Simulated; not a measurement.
# Cs2Y2Cd2Se6, PBE: a self-consistent calculation at fixed positions

Program: an electronic-structure code (development build), plane waves with its own PAW datasets. The cell is a slab in vacuum. It was generated, and needn't be a real material.

## Input

Lengths are in Å, energies in eV and positions fractional. Keys for the starting density, mixing and convergence are left out.

```yaml
crystal:
  lattice:
    - [10.972386, 0.0, 0.0]
    - [-0.01262, -8.186711, 0.0]
    - [0.0, 0.0, 14.009114]
  atoms:
    - { symbol: Cs, position: [0.749086, 0.525099, 0.015689] }
    - { symbol: Cs, position: [0.256775, 0.549245, 0.170163] }
    - { symbol: "Y", position: [0.994664, 0.046413, 0.088918] }
    - { symbol: "Y", position: [0.499909, 0.050662, 0.090793] }
    - { symbol: Cd, position: [0.750294, 0.176162, 0.231052] }
    - { symbol: Cd, position: [0.255326, 0.026627, 0.250021] }
    - { symbol: Se, position: [0.95507, 0.330084, 0.199255] }
    - { symbol: Se, position: [0.462155, 0.888839, 0.27298] }
    - { symbol: Se, position: [0.049791, 0.8883, 0.273039] }
    - { symbol: Se, position: [0.544609, 0.332884, 0.202942] }
    - { symbol: Se, position: [0.740146, 0.925902, 0.112725] }
    - { symbol: Se, position: [0.254838, 0.15058, 0.077134] }
kpoints:
  mp_grid: { grid: [2, 3, 1], shift: [0.5, 0.5, 0.0] }
magnetization:
  spin_polarized: false
scf:
  occupations: { method: fermi_dirac }
  lower_state_search: "off"
hamiltonian:
  pseudopotentials: { kind: paw }
  xc: pbe
basis:
  ecutwfc: 420
```

## Result

- Free energy: -68372.2832 eV per cell, -5697.6903 eV per atom (its zero depends on the PAW datasets)
- Energy extrapolated to zero smearing: -68372.2819 eV per cell
- Valence electrons: 176
- k-points at the start of the run: 3
- Spin: not polarised

Electrons near each atom are the smooth valence density's integral over a sphere (radii in Å: Cs 1.40, Y 1.40, Cd 1.40, Se 1.40). The spheres may overlap, only waves up to 11 Å⁻¹ are summed, and the values aren't ionic charges.

| Atom | Electrons |
|---|---|
| Cs 1 | 6.67 |
| Cs 2 | 6.68 |
| Y 3 | 8.74 |
| Y 4 | 8.79 |
| Cd 5 | 18.69 |
| Cd 6 | 18.79 |
| Se 7 | 14.95 |
| Se 8 | 14.92 |
| Se 9 | 14.92 |
| Se 10 | 14.95 |
| Se 11 | 15.03 |
| Se 12 | 15.04 |

Long-wave Fourier components of the smooth valence density, as its integral over the cell times exp(-iG·r), in electrons:

| h k l | d, Å | Re | Im |
|---|---|---|---|
| 0 0 1 | 14.009 | 62.9 | -138 |
| 1 0 0 | 10.972 | -2.80 | 0.40 |
| 1 0 1 | 8.638 | -4.01 | 10.4 |
| 1 0 -1 | 8.638 | 2.15 | 5.94 |
| 0 1 0 | 8.187 | 61.4 | -34.6 |
| 0 1 1 | 7.068 | -11.6 | -71.3 |
| 0 1 -1 | 7.068 | 42.8 | 29.4 |
| 0 0 2 | 7.005 | -67.6 | -64.3 |
| 1 -1 0 | 6.566 | -9.24 | -15.3 |
| 1 1 0 | 6.557 | 6.56 | -15.5 |
| 1 -1 1 | 5.946 | 1.51 | 17.5 |
| 1 -1 -1 | 5.946 | 21.4 | -17.6 |
| 1 1 1 | 5.939 | -23.0 | -15.8 |
| 1 1 -1 | 5.939 | -2.55 | 15.2 |

This state isn't known to be the ground state.
